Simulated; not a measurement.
# S6Bi2Ag2Ni2, a composed functional: a self-consistent calculation at fixed positions

Program: an electronic-structure code (development build), plane waves with its own PAW datasets. The cell is a known structure type with other elements put in, then strained and with its atoms displaced. It was generated, and needn't be a real material.

## Input

Lengths are in Å, energies in eV and positions fractional. Keys for the starting density, mixing and convergence are left out.

```yaml
crystal:
  lattice:
    - [0.010536, 3.665462, -0.019091]
    - [7.905977, -1.809975, 0.046836]
    - [1.74132, 0.044508, -7.629109]
  atoms:
    - { symbol: S, position: [0.566093, 0.004938, 0.508749] }
    - { symbol: S, position: [0.663987, 0.335234, 0.712906] }
    - { symbol: S, position: [0.336972, 0.645874, 0.329646] }
    - { symbol: S, position: [0.990907, 0.005385, 0.99474] }
    - { symbol: S, position: [0.313979, 0.665599, 0.826043] }
    - { symbol: S, position: [0.68737, 0.341095, 0.091087] }
    - { symbol: Bi, position: [0.0806, 0.275097, 0.407972] }
    - { symbol: Bi, position: [0.936176, 0.741042, 0.569964] }
    - { symbol: Ag, position: [0.486446, 0.025923, 0.790627] }
    - { symbol: Ag, position: [0.503282, 0.992854, 0.219069] }
    - { symbol: Ni, position: [0.073711, 0.33391, 0.917742] }
    - { symbol: Ni, position: [0.86286, 0.703959, 0.055597] }
kpoints:
  mp_grid: { grid: [5, 3, 3], shift: [0.0, 0.0, 0.0] }
magnetization:
  spin_polarized: false
scf:
  occupations: { method: fermi_dirac }
  lower_state_search: "off"
hamiltonian:
  pseudopotentials: { kind: paw }
  xc: { exchange: pbe, correlation: pbe }
basis:
  ecutwfc: 420
```

## Result

- Free energy: -57064.0658 eV per cell, -4755.3388 eV per atom (its zero depends on the PAW datasets)
- Energy extrapolated to zero smearing: -57063.9206 eV per cell
- Valence electrons: 140
- k-points at the start of the run: 23
- Spin: not polarised

Electrons near each atom are the smooth valence density's integral over a sphere (radii in Å: S 1.32, Bi 1.40, Ag 1.40, Ni 1.38). The spheres may overlap, only waves up to 11 Å⁻¹ are summed, and the values aren't ionic charges.

| Atom | Electrons |
|---|---|
| S 1 | 5.71 |
| S 2 | 5.36 |
| S 3 | 5.24 |
| S 4 | 5.54 |
| S 5 | 5.34 |
| S 6 | 5.51 |
| Bi 7 | 12.69 |
| Bi 8 | 12.78 |
| Ag 9 | 18.42 |
| Ag 10 | 18.22 |
| Ni 11 | 17.95 |
| Ni 12 | 17.19 |

Long-wave Fourier components of the smooth valence density, as its integral over the cell times exp(-iG·r), in electrons:

| h k l | d, Å | Re | Im |
|---|---|---|---|
| 0 1 0 | 7.721 | 17.9 | -0.88 |
| 0 0 1 | 7.637 | 18.9 | 3.53 |
| 0 1 1 | 6.139 | 2.28 | -3.78 |
| 0 1 -1 | 4.920 | -9.07 | 1.07 |
| 0 2 0 | 3.861 | -9.21 | 2.70 |
| 0 0 2 | 3.818 | 4.42 | 7.14 |
| 0 2 1 | 3.794 | 0.42 | 2.80 |
| 0 1 2 | 3.764 | 4.91 | 2.01 |
| 1 0 0 | 3.569 | 5.24 | 4.39 |
| 1 -1 0 | 3.563 | -20.9 | 1.45 |
| 1 0 1 | 3.311 | 9.31 | 7.48 |
| 1 -1 -1 | 3.280 | -2.46 | 2.45 |
| 1 -1 1 | 3.181 | 1.89 | -5.42 |
| 0 2 -1 | 3.178 | 4.62 | 3.48 |

This state isn't known to be the ground state.
